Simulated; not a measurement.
# O8Lu4Te4, PBE: a self-consistent calculation at fixed positions

Program: an electronic-structure code (development build), plane waves with its own PAW datasets. The cell is a known structure type with other elements put in, then strained and with its atoms displaced. It was generated, and needn't be a real material.

## Input

Lengths are in Å, energies in eV and positions fractional. Keys for the starting density, mixing and convergence are left out.

```yaml
crystal:
  lattice:
    - [7.280588, 0.040309, 0.082512]
    - [0.042164, 7.386662, -0.023007]
    - [0.062213, -0.016584, 5.346734]
  atoms:
    - { symbol: O, position: [0.276545, 0.057921, 0.251285] }
    - { symbol: O, position: [0.706427, 0.937281, 0.746995] }
    - { symbol: O, position: [0.281651, 0.431872, 0.737339] }
    - { symbol: O, position: [0.717083, 0.556099, 0.223561] }
    - { symbol: Lu, position: [0.359383, 0.400305, 0.250147] }
    - { symbol: Lu, position: [0.646662, 0.590794, 0.75766] }
    - { symbol: Lu, position: [0.363886, 0.096731, 0.763924] }
    - { symbol: Lu, position: [0.632017, 0.896346, 0.269777] }
    - { symbol: O, position: [0.261813, 0.763475, 0.989901] }
    - { symbol: O, position: [0.747048, 0.237886, 0.513769] }
    - { symbol: O, position: [0.737599, 0.241346, 0.00746] }
    - { symbol: O, position: [0.268183, 0.75738, 0.530424] }
    - { symbol: Te, position: [0.1436, 0.850341, 0.252994] }
    - { symbol: Te, position: [0.860746, 0.121985, 0.735549] }
    - { symbol: Te, position: [0.138212, 0.628472, 0.766628] }
    - { symbol: Te, position: [0.863564, 0.373639, 0.250619] }
kpoints:
  mp_grid: { grid: [3, 3, 4], shift: [0.5, 0.0, 0.0] }
magnetization:
  spin_polarized: false
scf:
  occupations: { method: fermi_dirac }
  lower_state_search: "off"
hamiltonian:
  pseudopotentials: { kind: paw }
  xc: pbe
basis:
  ecutwfc: 420
```

## Result

- Free energy: -91369.9100 eV per cell, -5710.6194 eV per atom (its zero depends on the PAW datasets)
- Energy extrapolated to zero smearing: -91369.7015 eV per cell
- Valence electrons: 212
- k-points at the start of the run: 19
- Spin: not polarised

Electrons near each atom are the smooth valence density's integral over a sphere (radii in Å: O 0.95, Lu 1.40, Te 1.40). The spheres may overlap, only waves up to 11 Å⁻¹ are summed, and the values aren't ionic charges.

| Atom | Electrons |
|---|---|
| O 1 | 5.74 |
| O 2 | 5.79 |
| O 3 | 5.78 |
| O 4 | 5.85 |
| Lu 5 | 22.71 |
| Lu 6 | 22.71 |
| Lu 7 | 22.69 |
| Lu 8 | 22.71 |
| O 9 | 6.05 |
| O 10 | 6.03 |
| O 11 | 5.87 |
| O 12 | 5.91 |
| Te 13 | 15.32 |
| Te 14 | 15.56 |
| Te 15 | 15.33 |
| Te 16 | 15.21 |

Long-wave Fourier components of the smooth valence density, as its integral over the cell times exp(-iG·r), in electrons:

| h k l | d, Å | Re | Im |
|---|---|---|---|
| 0 1 0 | 7.386 | -0.52 | 1.28 |
| 1 0 0 | 7.279 | -28.9 | -0.30 |
| 0 0 1 | 5.346 | 0.53 | 1.50 |
| 1 1 0 | 5.214 | 2.27 | -0.49 |
| 1 -1 0 | 5.155 | -7.15 | -1.12 |
| 1 0 1 | 4.357 | -1.39 | -2.59 |
| 0 1 -1 | 4.344 | -4.26 | -1.81 |
| 0 1 1 | 4.317 | -2.91 | 1.67 |
| 1 0 -1 | 4.262 | 0.83 | -3.29 |
| 1 1 1 | 3.755 | 6.03 | -0.58 |
| 1 -1 1 | 3.750 | 8.62 | -7.04 |
| 1 1 -1 | 3.710 | -6.35 | -2.90 |
| 0 2 0 | 3.693 | 16.7 | 1.46 |
| 1 -1 -1 | 3.673 | -8.58 | -6.59 |

This state isn't known to be the ground state.
